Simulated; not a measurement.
# Re4Si4, BLYP: a self-consistent calculation at fixed positions

Program: an electronic-structure code (development build), plane waves with its own PAW datasets. The cell matches entry 4124670 of the Crystallography Open Database, at 1.014 times its volume per atom.

## Input

Lengths are in Å, energies in eV and positions fractional. Keys for the starting density, mixing and convergence are left out.

```yaml
crystal:
  lattice:
    - [4.79738896, 0.0, 0.0]
    - [0.0, 4.79738896, 0.0]
    - [0.0, 0.0, 4.79738896]
  atoms:
    - { symbol: Re, position: [0.14, 0.14, 0.14] }
    - { symbol: Re, position: [0.36, 0.86, 0.64] }
    - { symbol: Re, position: [0.64, 0.36, 0.86] }
    - { symbol: Re, position: [0.86, 0.64, 0.36] }
    - { symbol: Si, position: [0.84, 0.84, 0.84] }
    - { symbol: Si, position: [0.66, 0.16, 0.34] }
    - { symbol: Si, position: [0.34, 0.66, 0.16] }
    - { symbol: Si, position: [0.16, 0.34, 0.66] }
kpoints:
  mp_grid: { grid: [4, 4, 4], shift: [0.0, 0.0, 0.0] }
magnetization:
  spin_polarized: false
scf:
  occupations: { method: fermi_dirac }
hamiltonian:
  pseudopotentials: { kind: paw }
  xc: blyp
basis:
  ecutwfc: 420
```

## Result

- Free energy: -46128.1763 eV per cell, -5766.0220 eV per atom (its zero depends on the PAW datasets)
- Energy extrapolated to zero smearing: -46128.0999 eV per cell
- Valence electrons: 76
- k-points at the start of the run: 11
- Spin: not polarised

Electrons near each atom are the smooth valence density's integral over a sphere (radii in Å: Re 1.40, Si 1.40). The spheres may overlap, only waves up to 11 Å⁻¹ are summed, and the values aren't ionic charges.

| Atom | Electrons |
|---|---|
| Re 1 | 13.97 |
| Re 2 | 13.97 |
| Re 3 | 13.97 |
| Re 4 | 13.97 |
| Si 5 | 3.98 |
| Si 6 | 3.98 |
| Si 7 | 3.98 |
| Si 8 | 3.98 |

Long-wave Fourier components of the smooth valence density, as its integral over the cell times exp(-iG·r), in electrons:

| h k l | d, Å | Re | Im |
|---|---|---|---|
| 0 1 1 | 3.392 | 0.00 | -15.7 |
| 0 1 -1 | 3.392 | 0.00 | -15.7 |
| 1 0 1 | 3.392 | 0.00 | -15.7 |
| 1 0 -1 | 3.392 | 0.00 | 15.7 |
| 1 1 0 | 3.392 | 0.00 | -15.7 |
| 1 -1 0 | 3.392 | 0.00 | -15.7 |
| 1 1 1 | 2.770 | 8.40 | 11.7 |
| 1 1 -1 | 2.770 | 8.40 | -11.7 |
| 1 -1 1 | 2.770 | 8.40 | -11.7 |
| 1 -1 -1 | 2.770 | 8.40 | 11.7 |
| 0 0 2 | 2.399 | -5.40 | 0.00 |
| 0 2 0 | 2.399 | -5.40 | 0.00 |
| 2 0 0 | 2.399 | -5.40 | 0.00 |
| 0 1 2 | 2.146 | 0.00 | -12.5 |

This state isn't known to be the ground state.
